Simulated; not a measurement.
# In4Cd2Sb4, a composed functional: a self-consistent calculation at fixed positions

Program: an electronic-structure code (development build), plane waves with its own PAW datasets. The cell is a known structure type with other elements put in, at an estimated volume, with no exact symmetry. It was generated, and needn't be a real material.

## Input

Lengths are in Å, energies in eV and positions fractional. Keys for the starting density, mixing and convergence are left out.

```yaml
crystal:
  lattice:
    - [4.55434693, 0.01441241, 0.08471394]
    - [2.24999683, -8.65831571, 0.0345609]
    - [-0.13166388, -0.00642525, -7.10465004]
  atoms:
    - { symbol: In, position: [0.303449, 0.392228, 0.496386] }
    - { symbol: In, position: [0.702739, 0.602931, 0.972433] }
    - { symbol: In, position: [0.487517, 0.033138, 0.765692] }
    - { symbol: In, position: [0.533829, 0.949077, 0.300606] }
    - { symbol: Cd, position: [0.164397, 0.795461, 0.624025] }
    - { symbol: Cd, position: [0.907683, 0.2006, 0.109696] }
    - { symbol: Sb, position: [0.082841, 0.861244, 0.998035] }
    - { symbol: Sb, position: [0.941695, 0.124376, 0.501329] }
    - { symbol: Sb, position: [0.297596, 0.374429, 0.996407] }
    - { symbol: Sb, position: [0.67423, 0.631205, 0.487308] }
kpoints:
  mp_grid: { grid: [4, 2, 3], shift: [0.0, 0.5, 0.0] }
magnetization:
  spin_polarized: false
scf:
  occupations: { method: gaussian, width: 0.2459 }
  lower_state_search: "off"
hamiltonian:
  pseudopotentials: { kind: paw }
  xc: { exchange: slater, correlation: pbe }
basis:
  ecutwfc: 420
```

## Result

- Free energy: -62843.1132 eV per cell, -6284.3113 eV per atom (its zero depends on the PAW datasets)
- Energy extrapolated to zero smearing: -62843.0563 eV per cell
- Valence electrons: 152
- k-points at the start of the run: 12
- Spin: not polarised

Electrons near each atom are the smooth valence density's integral over a sphere (radii in Å: In 1.40, Cd 1.40, Sb 1.40). The spheres may overlap, only waves up to 11 Å⁻¹ are summed, and the values aren't ionic charges.

| Atom | Electrons |
|---|---|
| In 1 | 11.28 |
| In 2 | 11.31 |
| In 3 | 11.36 |
| In 4 | 11.36 |
| Cd 5 | 18.84 |
| Cd 6 | 18.73 |
| Sb 7 | 13.05 |
| Sb 8 | 13.07 |
| Sb 9 | 13.03 |
| Sb 10 | 13.06 |

Long-wave Fourier components of the smooth valence density, as its integral over the cell times exp(-iG·r), in electrons:

| h k l | d, Å | Re | Im |
|---|---|---|---|
| 0 1 0 | 8.665 | 14.9 | 2.33 |
| 0 0 1 | 7.101 | -1.48 | 2.98 |
| 0 1 1 | 5.497 | -20.1 | -12.4 |
| 0 1 -1 | 5.488 | 14.5 | -12.8 |
| 1 0 0 | 4.409 | 8.62 | -6.02 |
| 1 1 0 | 4.396 | 14.4 | -7.26 |
| 0 2 0 | 4.333 | -8.37 | 1.20 |
| 1 0 -1 | 3.808 | -8.85 | 6.86 |
| 1 1 -1 | 3.798 | 9.63 | -1.94 |
| 0 2 1 | 3.701 | -4.77 | 10.1 |
| 0 2 -1 | 3.696 | -0.24 | 8.87 |
| 1 0 1 | 3.686 | 23.6 | 0.75 |
| 1 1 1 | 3.680 | -10.7 | 2.75 |
| 1 -1 0 | 3.586 | 9.09 | 6.15 |

This state isn't known to be the ground state.
